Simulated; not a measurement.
# Sr2, PBE: a self-consistent calculation at fixed positions

Program: an electronic-structure code (development build), plane waves with its own PAW datasets. The system is an isolated atom, molecule or cluster in a periodic box.

## Input

Lengths are in Å, energies in eV and positions fractional. Keys for the starting density, mixing and convergence are left out.

```yaml
crystal:
  lattice:
    - [9.535644, 0.0, 0.0]
    - [0.0, 12.01742, 0.0]
    - [0.0, 0.0, 9.128657]
  atoms:
    - { symbol: Sr, position: [0.498459, 0.254274, 0.816092] }
    - { symbol: Sr, position: [0.730237, 0.620649, 0.015407] }
kpoints:
  mp_grid: { grid: [1, 1, 1], shift: [0.0, 0.0, 0.0] }
magnetization:
  spin_polarized: false
scf:
  occupations: { method: fermi_dirac }
  lower_state_search: "off"
hamiltonian:
  pseudopotentials: { kind: paw }
  xc: pbe
basis:
  ecutwfc: 420
```

## Result

- Free energy: -7085.4371 eV per cell, -3542.7186 eV per atom (its zero depends on the PAW datasets)
- Energy extrapolated to zero smearing: -7085.4349 eV per cell
- Valence electrons: 20
- k-points at the start of the run: 1
- Spin: not polarised

Electrons near each atom are the smooth valence density's integral over a sphere (radii in Å: Sr 1.40). The spheres may overlap, only waves up to 11 Å⁻¹ are summed, and the values aren't ionic charges.

| Atom | Electrons |
|---|---|
| Sr 1 | 7.87 |
| Sr 2 | 7.87 |

Long-wave Fourier components of the smooth valence density, as its integral over the cell times exp(-iG·r), in electrons:

| h k l | d, Å | Re | Im |
|---|---|---|---|
| 0 1 0 | 12.017 | -6.99 | -2.90 |
| 1 0 0 | 9.536 | -9.97 | 8.71 |
| 0 0 1 | 9.129 | 12.3 | 7.18 |
| 1 1 0 | 7.470 | -4.73 | 1.59 |
| 1 -1 0 | 7.470 | 6.73 | -13.6 |
| 0 1 1 | 7.269 | 2.00 | 2.64 |
| 0 1 -1 | 7.269 | -14.1 | 1.94 |
| 1 0 1 | 6.594 | -3.38 | 0.65 |
| 1 0 -1 | 6.594 | -5.01 | 15.0 |
| 0 2 0 | 6.009 | -7.21 | -7.22 |
| 1 1 1 | 5.781 | -11.7 | -2.42 |
| 1 1 -1 | 5.781 | 3.10 | -3.56 |
| 1 -1 1 | 5.781 | 12.3 | -8.08 |
| 1 -1 -1 | 5.781 | -0.53 | -7.48 |

This state isn't known to be the ground state.
